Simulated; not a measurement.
# O6WBa2Ni, r2SCAN: a self-consistent calculation at fixed positions

Program: an electronic-structure code (development build), plane waves with its own PAW datasets. The cell is strained, with displaced atoms. It was generated, and needn't be a real material.

## Input

Lengths are in Å, energies in eV and positions fractional. Keys for the starting density, mixing and convergence are left out.

```yaml
crystal:
  lattice:
    - [-0.003312, 4.153457, 4.158721]
    - [4.136864, -0.015889, 4.171298]
    - [4.145217, 4.174388, -0.024243]
  atoms:
    - { symbol: O, position: [0.783894, 0.279624, 0.181056] }
    - { symbol: O, position: [0.241123, 0.773067, 0.221532] }
    - { symbol: O, position: [0.189189, 0.779064, 0.794114] }
    - { symbol: O, position: [0.733597, 0.290179, 0.759107] }
    - { symbol: O, position: [0.236084, 0.212671, 0.759714] }
    - { symbol: O, position: [0.718435, 0.773345, 0.229941] }
    - { symbol: W, position: [0.017385, 0.982946, 0.00117] }
    - { symbol: Ba, position: [0.273504, 0.248968, 0.229421] }
    - { symbol: Ba, position: [0.718394, 0.793549, 0.753106] }
    - { symbol: Ni, position: [0.454761, 0.523287, 0.527947] }
kpoints:
  mp_grid: { grid: [4, 4, 4], shift: [0.0, 0.5, 0.0] }
magnetization:
  spin_polarized: false
scf:
  occupations: { method: fermi_dirac }
  lower_state_search: "off"
hamiltonian:
  pseudopotentials: { kind: paw }
  xc: r2scan
basis:
  ecutwfc: 500
```

## Result

- Free energy: -31589.7279 eV per cell, -3158.9728 eV per atom (its zero depends on the PAW datasets)
- Energy extrapolated to zero smearing: -31589.6350 eV per cell
- Valence electrons: 88
- k-points at the start of the run: 32
- Spin: not polarised

Electrons near each atom are the smooth valence density's integral over a sphere (radii in Å: O 0.95, W 1.40, Ba 1.40, Ni 1.38). The spheres may overlap, only waves up to 11 Å⁻¹ are summed, and the values aren't ionic charges.

| Atom | Electrons |
|---|---|
| O 1 | 5.66 |
| O 2 | 5.77 |
| O 3 | 5.90 |
| O 4 | 5.62 |
| O 5 | 5.76 |
| O 6 | 5.64 |
| W 7 | 13.62 |
| Ba 8 | 7.36 |
| Ba 9 | 7.37 |
| Ni 10 | 17.16 |

Long-wave Fourier components of the smooth valence density, as its integral over the cell times exp(-iG·r), in electrons:

| h k l | d, Å | Re | Im |
|---|---|---|---|
| 0 0 1 | 4.829 | 1.80 | 3.08 |
| 0 1 0 | 4.816 | -2.24 | 3.20 |
| 1 0 0 | 4.796 | -4.80 | -5.15 |
| 1 1 1 | 4.791 | -3.36 | 0.55 |
| 1 1 0 | 4.177 | 23.8 | -1.01 |
| 1 0 1 | 4.172 | 23.9 | 1.71 |
| 0 1 1 | 4.143 | 24.1 | -2.63 |
| 0 1 -1 | 2.965 | 17.8 | -0.01 |
| 1 0 -1 | 2.946 | 18.1 | 4.18 |
| 1 1 2 | 2.941 | 18.4 | -1.21 |
| 2 1 1 | 2.939 | 17.8 | -0.61 |
| 1 -1 0 | 2.938 | 16.9 | 1.17 |
| 1 2 1 | 2.937 | 17.7 | -5.65 |
| 1 1 -1 | 2.525 | -2.82 | -4.97 |

This state isn't known to be the ground state.
